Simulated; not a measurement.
# Sn4O4, r2SCAN: a self-consistent calculation at fixed positions

Program: an electronic-structure code (development build), plane waves with its own PAW datasets. The cell is strained, with displaced atoms. It was generated, and needn't be a real material.

## Input

Lengths are in Å, energies in eV and positions fractional. Keys for the starting density, mixing and convergence are left out.

```yaml
crystal:
  lattice:
    - [2.423514, 2.792463, 0.015176]
    - [2.456452, -2.821255, 0.00627]
    - [-0.047696, -0.017314, -10.872253]
  atoms:
    - { symbol: Sn, position: [0.019661, 0.016, 0.9803] }
    - { symbol: Sn, position: [0.040263, 0.95791, 0.494129] }
    - { symbol: Sn, position: [0.502146, 0.531558, 0.740535] }
    - { symbol: Sn, position: [0.568288, 0.450853, 0.234158] }
    - { symbol: O, position: [0.434359, 0.965474, 0.643006] }
    - { symbol: O, position: [0.627721, 0.099257, 0.121329] }
    - { symbol: O, position: [0.055623, 0.527549, 0.635303] }
    - { symbol: O, position: [0.911138, 0.445238, 0.123445] }
kpoints:
  mp_grid: { grid: [5, 5, 2], shift: [0.0, 0.5, 0.0] }
magnetization:
  spin_polarized: false
scf:
  occupations: { method: cold, width: 0.033 }
  lower_state_search: "off"
hamiltonian:
  pseudopotentials: { kind: paw }
  xc: r2scan
basis:
  ecutwfc: 500
```

## Result

- Free energy: -26418.7438 eV per cell, -3302.3430 eV per atom (its zero depends on the PAW datasets)
- Energy extrapolated to zero smearing: -26418.7437 eV per cell
- Valence electrons: 80
- k-points at the start of the run: 26
- Spin: not polarised

Electrons near each atom are the smooth valence density's integral over a sphere (radii in Å: Sn 1.40, O 0.95). The spheres may overlap, only waves up to 11 Å⁻¹ are summed, and the values aren't ionic charges.

| Atom | Electrons |
|---|---|
| Sn 1 | 12.07 |
| Sn 2 | 12.04 |
| Sn 3 | 12.41 |
| Sn 4 | 13.14 |
| O 5 | 5.74 |
| O 6 | 5.86 |
| O 7 | 5.72 |
| O 8 | 5.90 |

Long-wave Fourier components of the smooth valence density, as its integral over the cell times exp(-iG·r), in electrons:

| h k l | d, Å | Re | Im |
|---|---|---|---|
| 0 0 1 | 10.872 | 1.30 | 2.10 |
| 0 0 2 | 5.436 | -1.77 | -21.6 |
| 0 1 0 | 3.704 | -0.47 | -2.04 |
| 1 0 0 | 3.661 | 1.24 | 2.91 |
| 0 0 3 | 3.624 | 0.47 | -0.18 |
| 0 1 -1 | 3.511 | 8.35 | -9.07 |
| 0 1 1 | 3.502 | -9.09 | -6.80 |
| 1 0 -1 | 3.479 | -10.4 | 8.66 |
| 1 0 1 | 3.461 | 10.5 | 7.40 |
| 0 1 -2 | 3.068 | 34.0 | -3.98 |
| 0 1 2 | 3.055 | 28.7 | 7.39 |
| 1 0 -2 | 3.049 | 28.4 | -9.74 |
| 1 0 2 | 3.025 | 34.8 | -1.61 |
| 1 -1 0 | 2.807 | 10.7 | -7.93 |

This state isn't known to be the ground state.
